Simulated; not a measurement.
# Sr4Pd4Al2, PBE: a self-consistent calculation at fixed positions

Program: an electronic-structure code (development build), plane waves with its own PAW datasets. The cell matches entry 1561386 of the Crystallography Open Database, at 0.992 times its volume per atom.

## Input

Lengths are in Å, energies in eV and positions fractional. Keys for the starting density, mixing and convergence are left out.

```yaml
crystal:
  lattice:
    - [-5.192917, 0.0, 3.013533]
    - [5.192917, 0.0, 3.013533]
    - [0.0, 7.769755, 3.013533]
  atoms:
    - { symbol: Sr, position: [0.30638, 0.6416, 0.09872] }
    - { symbol: Sr, position: [0.74032, 0.4051, 0.90128] }
    - { symbol: Sr, position: [0.3916, 0.55638, 0.59872] }
    - { symbol: Sr, position: [0.1551, 0.99032, 0.40128] }
    - { symbol: Pd, position: [0.74642, 0.069, 0.24458] }
    - { symbol: Pd, position: [0.31358, 0.991, 0.75542] }
    - { symbol: Pd, position: [0.819, 0.99642, 0.74458] }
    - { symbol: Pd, position: [0.741, 0.56358, 0.25542] }
    - { symbol: Al, position: [0.0, 0.0, 0.0] }
    - { symbol: Al, position: [0.75, 0.25, 0.5] }
kpoints:
  mp_grid: { grid: [4, 4, 3], shift: [0.0, 0.0, 0.0] }
magnetization:
  spin_polarized: false
scf:
  occupations: { method: fermi_dirac }
  lower_state_search: "off"
hamiltonian:
  pseudopotentials: { kind: paw }
  xc: pbe
basis:
  ecutwfc: 420
```

## Result

- Free energy: -43150.0334 eV per cell, -4315.0033 eV per atom (its zero depends on the PAW datasets)
- Energy extrapolated to zero smearing: -43149.9406 eV per cell
- Valence electrons: 118
- k-points at the start of the run: 17
- Spin: not polarised

Electrons near each atom are the smooth valence density's integral over a sphere (radii in Å: Sr 1.40, Pd 1.40, Al 1.40). The spheres may overlap, only waves up to 11 Å⁻¹ are summed, and the values aren't ionic charges.

| Atom | Electrons |
|---|---|
| Sr 1 | 8.07 |
| Sr 2 | 8.07 |
| Sr 3 | 8.07 |
| Sr 4 | 8.07 |
| Pd 5 | 17.32 |
| Pd 6 | 17.32 |
| Pd 7 | 17.32 |
| Pd 8 | 17.32 |
| Al 9 | 2.19 |
| Al 10 | 2.19 |

Long-wave Fourier components of the smooth valence density, as its integral over the cell times exp(-iG·r), in electrons:

| h k l | d, Å | Re | Im |
|---|---|---|---|
| 0 1 0 | 4.942 | 22.1 | 3.47 |
| 0 1 1 | 4.942 | -3.48 | 22.1 |
| 1 0 0 | 4.942 | -3.47 | 22.1 |
| 1 0 1 | 4.942 | 22.1 | 3.48 |
| 1 -1 1 | 4.317 | -8.92 | 0.00 |
| 1 -1 -1 | 4.317 | -8.92 | 0.00 |
| 0 0 2 | 3.885 | -45.0 | 0.00 |
| 0 1 2 | 3.674 | -20.2 | 7.24 |
| 0 1 -1 | 3.674 | -7.24 | -20.2 |
| 1 0 2 | 3.674 | -7.24 | -20.2 |
| 1 0 -1 | 3.674 | -20.2 | 7.24 |
| 1 -1 2 | 3.111 | 18.6 | 0.00 |
| 1 -1 -2 | 3.111 | -18.6 | 0.00 |
| 1 -2 0 | 2.947 | -7.61 | 7.29 |

This state isn't known to be the ground state.
